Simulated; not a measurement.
# CdN6C6Si3, a composed functional: a self-consistent calculation at fixed positions

Program: an electronic-structure code (development build), plane waves with its own PAW datasets. The cell is a known structure type with other elements put in, at an estimated volume. It was generated, and needn't be a real material.

## Input

Lengths are in Å, energies in eV and positions fractional. Keys for the starting density, mixing and convergence are left out.

```yaml
crystal:
  lattice:
    - [6.991874, 0.0, 0.0]
    - [-3.495937, 6.055142, 0.0]
    - [0.0, 0.0, 6.236084]
  atoms:
    - { symbol: Cd, position: [0.0, 0.0, 0.0] }
    - { symbol: "N", position: [0.37647, 0.0, 0.32137] }
    - { symbol: "N", position: [0.0, 0.37647, 0.32137] }
    - { symbol: "N", position: [0.62353, 0.62353, 0.32137] }
    - { symbol: "N", position: [0.0, 0.62353, 0.67863] }
    - { symbol: "N", position: [0.62353, 0.0, 0.67863] }
    - { symbol: "N", position: [0.37647, 0.37647, 0.67863] }
    - { symbol: C, position: [0.23758, 0.0, 0.19419] }
    - { symbol: C, position: [0.0, 0.23758, 0.19419] }
    - { symbol: C, position: [0.76242, 0.76242, 0.19419] }
    - { symbol: C, position: [0.0, 0.76242, 0.80581] }
    - { symbol: C, position: [0.76242, 0.0, 0.80581] }
    - { symbol: C, position: [0.23758, 0.23758, 0.80581] }
    - { symbol: Si, position: [0.5, 0.0, 0.5] }
    - { symbol: Si, position: [0.0, 0.5, 0.5] }
    - { symbol: Si, position: [0.5, 0.5, 0.5] }
kpoints:
  mp_grid: { grid: [3, 3, 3], shift: [0.0, 0.0, 0.5] }
magnetization:
  spin_polarized: false
scf:
  occupations: { method: fermi_dirac, width: 0.0126 }
  lower_state_search: "off"
hamiltonian:
  pseudopotentials: { kind: paw }
  xc: { exchange: r2scan, correlation: pbesol }
basis:
  ecutwfc: 500
```

## Result

- Free energy: -13995.6726 eV per cell, -874.7295 eV per atom (its zero depends on the PAW datasets)
- Energy extrapolated to zero smearing: -13995.6686 eV per cell
- Valence electrons: 86
- k-points at the start of the run: 7
- Spin: not polarised

Electrons near each atom are the smooth valence density's integral over a sphere (radii in Å: Cd 1.40, N 1.02, C 1.06, Si 1.40). The spheres may overlap, only waves up to 11 Å⁻¹ are summed, and the values aren't ionic charges.

| Atom | Electrons |
|---|---|
| Cd 1 | 19.80 |
| N 2 | 5.67 |
| N 3 | 5.67 |
| N 4 | 5.67 |
| N 5 | 5.67 |
| N 6 | 5.67 |
| N 7 | 5.67 |
| C 8 | 4.26 |
| C 9 | 4.26 |
| C 10 | 4.26 |
| C 11 | 4.26 |
| C 12 | 4.26 |
| C 13 | 4.26 |
| Si 14 | 6.40 |
| Si 15 | 6.40 |
| Si 16 | 6.40 |

Long-wave Fourier components of the smooth valence density, as its integral over the cell times exp(-iG·r), in electrons:

| h k l | d, Å | Re | Im |
|---|---|---|---|
| 0 0 1 | 6.236 | 4.88 | 0.00 |
| 0 1 0 | 6.055 | 19.2 | 0.00 |
| 1 0 0 | 6.055 | 19.2 | 0.00 |
| 1 -1 0 | 6.055 | 19.2 | 0.00 |
| 0 1 1 | 4.344 | 22.4 | 0.00 |
| 0 1 -1 | 4.344 | 22.4 | 0.00 |
| 1 0 1 | 4.344 | 22.4 | 0.00 |
| 1 0 -1 | 4.344 | 22.4 | 0.00 |
| 1 -1 1 | 4.344 | 22.4 | 0.00 |
| 1 -1 -1 | 4.344 | 22.4 | 0.00 |
| 2 -1 0 | 3.496 | -1.19 | 0.00 |
| 1 1 0 | 3.496 | -1.19 | 0.00 |
| 1 -2 0 | 3.496 | -1.19 | 0.00 |
| 0 0 2 | 3.118 | -6.21 | 0.00 |

This state isn't known to be the ground state.
